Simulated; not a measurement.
# PbMg2, r2SCAN: a self-consistent calculation at fixed positions

Program: an electronic-structure code (development build), plane waves with its own PAW datasets. The cell is strained, with displaced atoms. It was generated, and needn't be a real material.

## Input

Lengths are in Å, energies in eV and positions fractional. Keys for the starting density, mixing and convergence are left out.

```yaml
crystal:
  lattice:
    - [-0.051135, 3.229461, 3.301327]
    - [3.453782, -0.125893, 3.376084]
    - [3.415382, 3.265818, -0.087492]
  atoms:
    - { symbol: Pb, position: [0.006716, 0.989623, 0.999875] }
    - { symbol: Mg, position: [0.248235, 0.266336, 0.250254] }
    - { symbol: Mg, position: [0.772599, 0.738623, 0.752505] }
kpoints:
  mp_grid: { grid: [5, 5, 5], shift: [0.5, 0.5, 0.5] }
magnetization:
  spin_polarized: false
scf:
  occupations: { method: fermi_dirac, width: 0.1314 }
  lower_state_search: "off"
hamiltonian:
  pseudopotentials: { kind: paw }
  xc: r2scan
basis:
  ecutwfc: 500
```

## Result

- Free energy: -15774.1214 eV per cell, -5258.0405 eV per atom (its zero depends on the PAW datasets)
- Energy extrapolated to zero smearing: -15774.1138 eV per cell
- Valence electrons: 34
- k-points at the start of the run: 63
- Spin: not polarised

Electrons near each atom are the smooth valence density's integral over a sphere (radii in Å: Pb 1.40, Mg 1.40). The spheres may overlap, only waves up to 11 Å⁻¹ are summed, and the values aren't ionic charges.

| Atom | Electrons |
|---|---|
| Pb 1 | 12.32 |
| Mg 2 | 8.84 |
| Mg 3 | 8.85 |

Long-wave Fourier components of the smooth valence density, as the integral over the cell of the density times exp(-iG·r), in electrons:

| h k l | d, Å | Re | Im |
|---|---|---|---|
| 0 1 0 | 4.000 | 8.35 | 0.66 |
| 0 0 1 | 3.939 | 9.74 | 0.01 |
| 1 0 0 | 3.879 | 10.7 | -0.48 |
| 1 1 1 | 3.802 | 9.38 | 0.22 |
| 0 1 1 | 3.459 | -6.24 | 0.94 |
| 1 1 0 | 3.379 | -6.28 | 1.40 |
| 1 0 1 | 3.307 | -6.30 | 0.74 |
| 0 1 -1 | 2.423 | 18.4 | 0.28 |
| 1 0 -1 | 2.423 | 18.4 | -0.97 |
| 1 -1 0 | 2.423 | 18.2 | -1.23 |
| 1 2 1 | 2.412 | 18.2 | -0.84 |
| 1 1 2 | 2.359 | 18.0 | -1.11 |
| 2 1 1 | 2.308 | 17.6 | -2.02 |
| 0 2 1 | 2.095 | 6.39 | 0.51 |

This state isn't known to be the ground state.
